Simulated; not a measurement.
# ErH3, PBE: a self-consistent calculation at fixed positions

Program: an electronic-structure code (development build), plane waves with its own PAW datasets. The cell is a known structure type with other elements put in, then strained and with its atoms displaced. It was generated, and needn't be a real material.

## Input

Lengths are in Å, energies in eV and positions fractional. Keys for the starting density, mixing and convergence are left out.

```yaml
crystal:
  lattice:
    - [3.418003, 0.047465, 0.036243]
    - [0.047465, 3.532241, -0.036112]
    - [0.036243, -0.036112, 3.576171]
  atoms:
    - { symbol: Er, position: [0.081484, 0.009239, 0.029065] }
    - { symbol: H, position: [0.032327, 0.461485, 0.499045] }
    - { symbol: H, position: [0.504436, 0.920004, 0.576954] }
    - { symbol: H, position: [0.644889, 0.526523, 0.939394] }
kpoints:
  mp_grid: { grid: [5, 5, 5], shift: [0.0, 0.5, 0.0] }
magnetization:
  spin_polarized: false
scf:
  occupations: { method: fermi_dirac }
  lower_state_search: "off"
hamiltonian:
  pseudopotentials: { kind: paw }
  xc: pbe
basis:
  ecutwfc: 420
```

## Result

- Free energy: -12134.0563 eV per cell, -3033.5141 eV per atom (its zero depends on the PAW datasets)
- Energy extrapolated to zero smearing: -12133.7934 eV per cell
- Valence electrons: 25
- k-points at the start of the run: 63
- Spin: not polarised

Electrons near each atom are the smooth valence density's integral over a sphere (radii in Å: Er 1.40, H 0.66). The spheres may overlap, only waves up to 11 Å⁻¹ are summed, and the values aren't ionic charges.

| Atom | Electrons |
|---|---|
| Er 1 | 19.90 |
| H 2 | 0.60 |
| H 3 | 0.61 |
| H 4 | 0.60 |

Long-wave Fourier components of the smooth valence density, as its integral over the cell times exp(-iG·r), in electrons:

| h k l | d, Å | Re | Im |
|---|---|---|---|
| 0 0 1 | 3.575 | 14.9 | -2.24 |
| 0 1 0 | 3.531 | 15.0 | -0.62 |
| 1 0 0 | 3.417 | 13.1 | -7.19 |
| 0 1 -1 | 2.539 | 12.5 | 1.53 |
| 1 0 1 | 2.497 | 9.25 | -7.99 |
| 1 1 0 | 2.490 | 9.83 | -7.75 |
| 0 1 1 | 2.486 | 11.7 | -2.90 |
| 1 0 -1 | 2.444 | 11.7 | -3.01 |
| 1 -1 0 | 2.422 | 10.6 | -5.33 |
| 1 1 1 | 2.044 | 8.92 | -7.53 |
| 1 1 -1 | 2.042 | 10.5 | -4.04 |
| 1 -1 1 | 2.033 | 9.49 | -7.00 |
| 1 -1 -1 | 1.978 | 10.8 | -3.27 |
| 0 0 2 | 1.788 | 9.12 | -3.23 |

This state isn't known to be the ground state.
